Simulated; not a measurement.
# HgCu2, PBE with spin-orbit coupling: a self-consistent calculation at fixed positions

Program: an electronic-structure code (development build), plane waves with its own PAW datasets. The cell is a known structure type with other elements put in, at an estimated volume. It was generated, and needn't be a real material.

## Input

Lengths are in Å, energies in eV and positions fractional. Keys for the starting density, mixing and convergence are left out.

```yaml
crystal:
  lattice:
    - [0.0, 3.254269, 3.254269]
    - [3.254269, 0.0, 3.254269]
    - [3.254269, 3.254269, 0.0]
  atoms:
    - { symbol: Hg, position: [0.0, 0.0, 0.0] }
    - { symbol: Cu, position: [0.25, 0.25, 0.25], spin: 1, spin_axis: [0.70711, 0.70711, 0.0] }
    - { symbol: Cu, position: [0.75, 0.75, 0.75], spin: 1, spin_axis: [0.70711, 0.70711, 0.0] }
kpoints:
  mp_grid: { grid: [5, 5, 5], shift: [0.0, 0.0, 0.0] }
magnetization:
  noncollinear: true
  spin_orbit: true
scf:
  occupations: { method: fermi_dirac }
hamiltonian:
  pseudopotentials: { kind: paw_fr }
  xc: pbe
basis:
  ecutwfc: 420
```

## Result

- Free energy: -27103.5201 eV per cell, -9034.5067 eV per atom (its zero depends on the PAW datasets)
- Energy extrapolated to zero smearing: -27103.4998 eV per cell
- Valence electrons: 58
- k-points at the start of the run: 27
- Spin: spinor wavefunctions, with every site's spin moment under 0.01 μB

Electrons near each atom are the smooth valence density's integral over a sphere (radii in Å: Hg 1.40, Cu 1.40). The spheres may overlap, only waves up to 11 Å⁻¹ are summed, and the values aren't ionic charges.

| Atom | Electrons |
|---|---|
| Hg 1 | 18.59 |
| Cu 2 | 18.05 |
| Cu 3 | 18.05 |

Long-wave Fourier components of the smooth valence density, as its integral over the cell times exp(-iG·r), in electrons:

| h k l | d, Å | Re | Im |
|---|---|---|---|
| 0 0 1 | 3.758 | 14.6 | 0.00 |
| 0 1 0 | 3.758 | 14.6 | 0.00 |
| 1 0 0 | 3.758 | 14.6 | 0.00 |
| 1 1 1 | 3.758 | 14.6 | 0.00 |
| 0 1 1 | 3.254 | -16.8 | 0.00 |
| 1 0 1 | 3.254 | -16.8 | 0.00 |
| 1 1 0 | 3.254 | -16.8 | 0.00 |
| 0 1 -1 | 2.301 | 34.7 | 0.00 |
| 1 0 -1 | 2.301 | 34.7 | 0.00 |
| 1 1 2 | 2.301 | 34.7 | 0.00 |
| 1 -1 0 | 2.301 | 34.7 | 0.00 |
| 1 2 1 | 2.301 | 34.7 | 0.00 |
| 2 1 1 | 2.301 | 34.7 | 0.00 |
| 0 1 2 | 1.962 | 7.46 | 0.00 |

This state isn't known to be the ground state.
